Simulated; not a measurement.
# GeAs2, LDA: a self-consistent calculation at fixed positions

Program: an electronic-structure code (development build), plane waves with its own PAW datasets. The cell is a known structure type with other elements put in, at an estimated volume. It was generated, and needn't be a real material.

## Input

Lengths are in Å, energies in eV and positions fractional. Keys for the starting density, mixing and convergence are left out.

```yaml
crystal:
  lattice:
    - [3.516495, 0.0, 0.0]
    - [-1.758247, 3.045375, 0.0]
    - [0.0, 0.0, 5.660383]
  atoms:
    - { symbol: Ge, position: [0.0, 0.0, 0.0] }
    - { symbol: As, position: [0.3333, 0.6667, 0.249] }
    - { symbol: As, position: [0.6667, 0.3333, 0.751] }
kpoints:
  mp_grid: { grid: [6, 6, 3], shift: [0.0, 0.0, 0.0] }
magnetization:
  spin_polarized: false
scf:
  occupations: { method: gaussian, width: 0.2162 }
  lower_state_search: "off"
hamiltonian:
  pseudopotentials: { kind: paw }
  xc: lda
basis:
  ecutwfc: 420
```

## Result

- Free energy: -13761.7797 eV per cell, -4587.2599 eV per atom (its zero depends on the PAW datasets)
- Energy extrapolated to zero smearing: -13761.7637 eV per cell
- Valence electrons: 44
- k-points at the start of the run: 34
- Spin: not polarised

Electrons near each atom are the smooth valence density's integral over a sphere (radii in Å: Ge 1.40, As 1.40). The spheres may overlap, only waves up to 11 Å⁻¹ are summed, and the values aren't ionic charges.

| Atom | Electrons |
|---|---|
| Ge 1 | 13.42 |
| As 2 | 14.02 |
| As 3 | 14.02 |

Long-wave Fourier components of the smooth valence density, as its integral over the cell times exp(-iG·r), in electrons:

| h k l | d, Å | Re | Im |
|---|---|---|---|
| 0 0 1 | 5.660 | 12.5 | 0.00 |
| 0 1 0 | 3.045 | -0.35 | 0.00 |
| 1 0 0 | 3.045 | -0.35 | 0.00 |
| 1 -1 0 | 3.045 | -0.37 | 0.00 |
| 0 0 2 | 2.830 | -9.84 | 0.00 |
| 0 1 1 | 2.682 | 25.0 | 0.00 |
| 0 1 -1 | 2.682 | -7.09 | 0.00 |
| 1 0 1 | 2.682 | -7.09 | 0.00 |
| 1 0 -1 | 2.682 | 25.0 | 0.00 |
| 1 -1 1 | 2.682 | 25.0 | 0.00 |
| 1 -1 -1 | 2.682 | -7.09 | 0.00 |
| 0 1 2 | 2.073 | 15.1 | 0.00 |
| 0 1 -2 | 2.073 | 14.7 | 0.00 |
| 1 0 2 | 2.073 | 14.7 | 0.00 |

This state isn't known to be the ground state.
